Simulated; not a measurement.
# Pd5I2Al, r2SCAN: a self-consistent calculation at fixed positions

Program: an electronic-structure code (development build), plane waves with its own PAW datasets. The cell matches entry 1527794 of the Crystallography Open Database, at 1.015 times its volume per atom.

## Input

Lengths are in Å, energies in eV and positions fractional. Keys for the starting density, mixing and convergence are left out.

```yaml
crystal:
  lattice:
    - [-2.03625555, 2.03625555, 9.82900355]
    - [2.03625555, -2.03625555, 9.82900355]
    - [2.03625555, 2.03625555, -9.82900355]
  atoms:
    - { symbol: Pd, position: [0.0, 0.0, 0.0] }
    - { symbol: I, position: [0.18277, 0.18277, 0.0] }
    - { symbol: I, position: [0.81723, 0.81723, 0.0] }
    - { symbol: Pd, position: [0.58894, 0.08894, 0.5] }
    - { symbol: Pd, position: [0.08894, 0.58894, 0.5] }
    - { symbol: Pd, position: [0.41106, 0.91106, 0.5] }
    - { symbol: Pd, position: [0.91106, 0.41106, 0.5] }
    - { symbol: Al, position: [0.5, 0.5, 0.0] }
kpoints:
  mp_grid: { grid: [5, 5, 6], shift: [0.5, 0.5, 0.5] }
magnetization:
  spin_polarized: false
scf:
  occupations: { method: fermi_dirac }
  lower_state_search: "off"
hamiltonian:
  pseudopotentials: { kind: paw }
  xc: r2scan
basis:
  ecutwfc: 500
```

## Result

- Free energy: -50528.7563 eV per cell, -6316.0945 eV per atom (its zero depends on the PAW datasets)
- Energy extrapolated to zero smearing: -50528.7088 eV per cell
- Valence electrons: 127
- k-points at the start of the run: 45
- Spin: not polarised

Electrons near each atom are the smooth valence density's integral over a sphere (radii in Å: Pd 1.40, I 1.40, Al 1.40). The spheres may overlap, only waves up to 11 Å⁻¹ are summed, and the values aren't ionic charges.

| Atom | Electrons |
|---|---|
| Pd 1 | 17.47 |
| I 2 | 15.13 |
| I 3 | 15.13 |
| Pd 4 | 17.39 |
| Pd 5 | 17.39 |
| Pd 6 | 17.39 |
| Pd 7 | 17.39 |
| Al 8 | 2.16 |

Long-wave Fourier components of the smooth valence density, as its integral over the cell times exp(-iG·r), in electrons:

| h k l | d, Å | Re | Im |
|---|---|---|---|
| 1 1 -1 | 9.829 | 28.7 | 0.00 |
| 2 2 -2 | 4.915 | -23.8 | 0.00 |
| 0 1 0 | 3.988 | 22.8 | 0.00 |
| 0 1 -1 | 3.988 | 22.8 | 0.00 |
| 1 0 0 | 3.988 | 22.8 | 0.00 |
| 1 0 -1 | 3.988 | 22.8 | 0.00 |
| 1 2 -2 | 3.459 | -9.35 | 0.00 |
| 1 2 -1 | 3.459 | -9.35 | 0.00 |
| 2 1 -1 | 3.459 | -9.35 | 0.00 |
| 2 1 -2 | 3.459 | -9.35 | 0.00 |
| 3 3 -3 | 3.276 | -17.8 | 0.00 |
| 0 0 1 | 2.880 | -14.1 | 0.00 |
| 1 -1 0 | 2.880 | -14.1 | 0.00 |
| 2 3 -2 | 2.829 | 27.2 | 0.00 |

This state isn't known to be the ground state.
